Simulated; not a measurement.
# CuAl17N18, r2SCAN: a self-consistent calculation at fixed positions

Program: an electronic-structure code (development build), plane waves with its own PAW datasets. The cell is a crystal's, with a point defect. It was generated, and needn't be a real material.

## Input

Lengths are in Å, energies in eV and positions fractional. Keys for the starting density, mixing and convergence are left out.

```yaml
crystal:
  lattice:
    - [9.42658609, 0.0, 0.0]
    - [-4.71329305, 8.16366303, 0.0]
    - [0.0, 0.0, 5.07464551]
  atoms:
    - { symbol: Cu, position: [0.111111111, 0.888888889, 0.0], spin: 1.0 }
    - { symbol: Al, position: [0.111111111, 0.222222222, 0.0] }
    - { symbol: Al, position: [0.111111111, 0.555555556, 0.0] }
    - { symbol: Al, position: [0.444444444, 0.888888889, 0.0] }
    - { symbol: Al, position: [0.444444444, 0.222222222, 0.0] }
    - { symbol: Al, position: [0.444444444, 0.555555556, 0.0] }
    - { symbol: Al, position: [0.777777778, 0.888888889, 0.0] }
    - { symbol: Al, position: [0.777777778, 0.222222222, 0.0] }
    - { symbol: Al, position: [0.777777778, 0.555555556, 0.0] }
    - { symbol: Al, position: [0.222222222, 0.777777778, 0.5] }
    - { symbol: Al, position: [0.222222222, 0.111111111, 0.5] }
    - { symbol: Al, position: [0.222222222, 0.444444444, 0.5] }
    - { symbol: Al, position: [0.555555556, 0.777777778, 0.5] }
    - { symbol: Al, position: [0.555555556, 0.111111111, 0.5] }
    - { symbol: Al, position: [0.555555556, 0.444444444, 0.5] }
    - { symbol: Al, position: [0.888888889, 0.777777778, 0.5] }
    - { symbol: Al, position: [0.888888889, 0.111111111, 0.5] }
    - { symbol: Al, position: [0.888888889, 0.444444444, 0.5] }
    - { symbol: "N", position: [0.111111111, 0.888888889, 0.376714234] }
    - { symbol: "N", position: [0.111111111, 0.222222222, 0.379] }
    - { symbol: "N", position: [0.111111111, 0.555555556, 0.379] }
    - { symbol: "N", position: [0.444444444, 0.888888889, 0.379] }
    - { symbol: "N", position: [0.444444444, 0.222222222, 0.379] }
    - { symbol: "N", position: [0.444444444, 0.555555556, 0.379] }
    - { symbol: "N", position: [0.777777778, 0.888888889, 0.379] }
    - { symbol: "N", position: [0.777777778, 0.222222222, 0.379] }
    - { symbol: "N", position: [0.777777778, 0.555555556, 0.379] }
    - { symbol: "N", position: [0.221549291, 0.778450709, 0.879732822] }
    - { symbol: "N", position: [0.221549291, 0.109765249, 0.879732822] }
    - { symbol: "N", position: [0.222222222, 0.444444444, 0.879] }
    - { symbol: "N", position: [0.555555556, 0.777777778, 0.879] }
    - { symbol: "N", position: [0.555555556, 0.111111111, 0.879] }
    - { symbol: "N", position: [0.555555556, 0.444444444, 0.879] }
    - { symbol: "N", position: [0.890234751, 0.778450709, 0.879732822] }
    - { symbol: "N", position: [0.888888889, 0.111111111, 0.879] }
    - { symbol: "N", position: [0.888888889, 0.444444444, 0.879] }
kpoints:
  mp_grid: { grid: [3, 3, 4], shift: [0.0, 0.0, 0.5] }
magnetization:
  spin_polarized: true
scf:
  occupations: { method: fermi_dirac, width: 0.0589 }
hamiltonian:
  pseudopotentials: { kind: paw }
  xc: r2scan
basis:
  ecutwfc: 500
total_charge: -1
```

## Result

- Free energy: -22788.2712 eV per cell, -633.0075 eV per atom (its zero depends on the PAW datasets)
- Energy extrapolated to zero smearing: -22788.2584 eV per cell
- Valence electrons: 161
- k-points at the start of the run: 8
- Spin: collinear
- Total spin moment of the cell: about 1.0 μB

Electrons near each atom are the smooth valence density's integral over a sphere (radii in Å: Cu 1.40, Al 1.40, N 1.02). The spheres may overlap, only waves up to 11 Å⁻¹ are summed, and the values aren't ionic charges. The spin moments are the program's own, from other spheres that don't overlap.

| Atom | Electrons | Spin moment, μB |
|---|---|---|
| Cu 1 | 19.60 | 0.56 |
| Al 2 | 3.26 | 0.00 |
| Al 3 | 3.26 | 0.00 |
| Al 4 | 3.26 | 0.00 |
| Al 5 | 3.26 | 0.00 |
| Al 6 | 3.25 | 0.00 |
| Al 7 | 3.26 | 0.00 |
| Al 8 | 3.27 | 0.00 |
| Al 9 | 3.26 | 0.00 |
| Al 10 | 3.26 | 0.00 |
| Al 11 | 3.26 | 0.00 |
| Al 12 | 3.27 | 0.00 |
| Al 13 | 3.27 | 0.00 |
| Al 14 | 3.26 | 0.00 |
| Al 15 | 3.27 | 0.00 |
| Al 16 | 3.26 | 0.00 |
| Al 17 | 3.26 | 0.00 |
| Al 18 | 3.26 | 0.00 |
| N 19 | 5.11 | 0.15 |
| N 20 | 5.18 | 0.00 |
| N 21 | 5.18 | 0.00 |
| N 22 | 5.18 | 0.00 |
| N 23 | 5.18 | 0.00 |
| N 24 | 5.18 | 0.00 |
| N 25 | 5.18 | 0.00 |
| N 26 | 5.18 | 0.00 |
| N 27 | 5.18 | 0.00 |
| N 28 | 5.13 | 0.05 |
| N 29 | 5.13 | 0.05 |
| N 30 | 5.18 | 0.00 |
| N 31 | 5.18 | 0.00 |
| N 32 | 5.18 | 0.00 |
| N 33 | 5.18 | 0.00 |
| N 34 | 5.13 | 0.05 |
| N 35 | 5.18 | 0.00 |
| N 36 | 5.18 | 0.00 |

Long-wave Fourier components of the smooth valence density, as its integral over the cell times exp(-iG·r), in electrons:

| h k l | d, Å | Re | Im |
|---|---|---|---|
| 1 -1 0 | 8.164 | 2.77 | -15.8 |
| 0 1 0 | 8.164 | 12.3 | 10.3 |
| 1 0 0 | 8.164 | 12.3 | -10.3 |
| 0 0 1 | 5.075 | 15.7 | 0.02 |
| 2 -1 0 | 4.713 | -7.70 | -13.3 |
| 1 1 0 | 4.713 | 15.4 | 0.00 |
| 1 -2 0 | 4.713 | -7.70 | -13.3 |
| 0 1 1 | 4.310 | 11.7 | 9.83 |
| 0 1 -1 | 4.310 | 11.7 | 9.87 |
| 1 0 1 | 4.310 | 11.7 | -9.87 |
| 1 0 -1 | 4.310 | 11.7 | -9.83 |
| 1 -1 1 | 4.310 | 2.65 | -15.1 |
| 1 -1 -1 | 4.310 | 2.69 | -15.1 |
| 2 -2 0 | 4.082 | -14.2 | -5.19 |

This state isn't known to be the ground state.
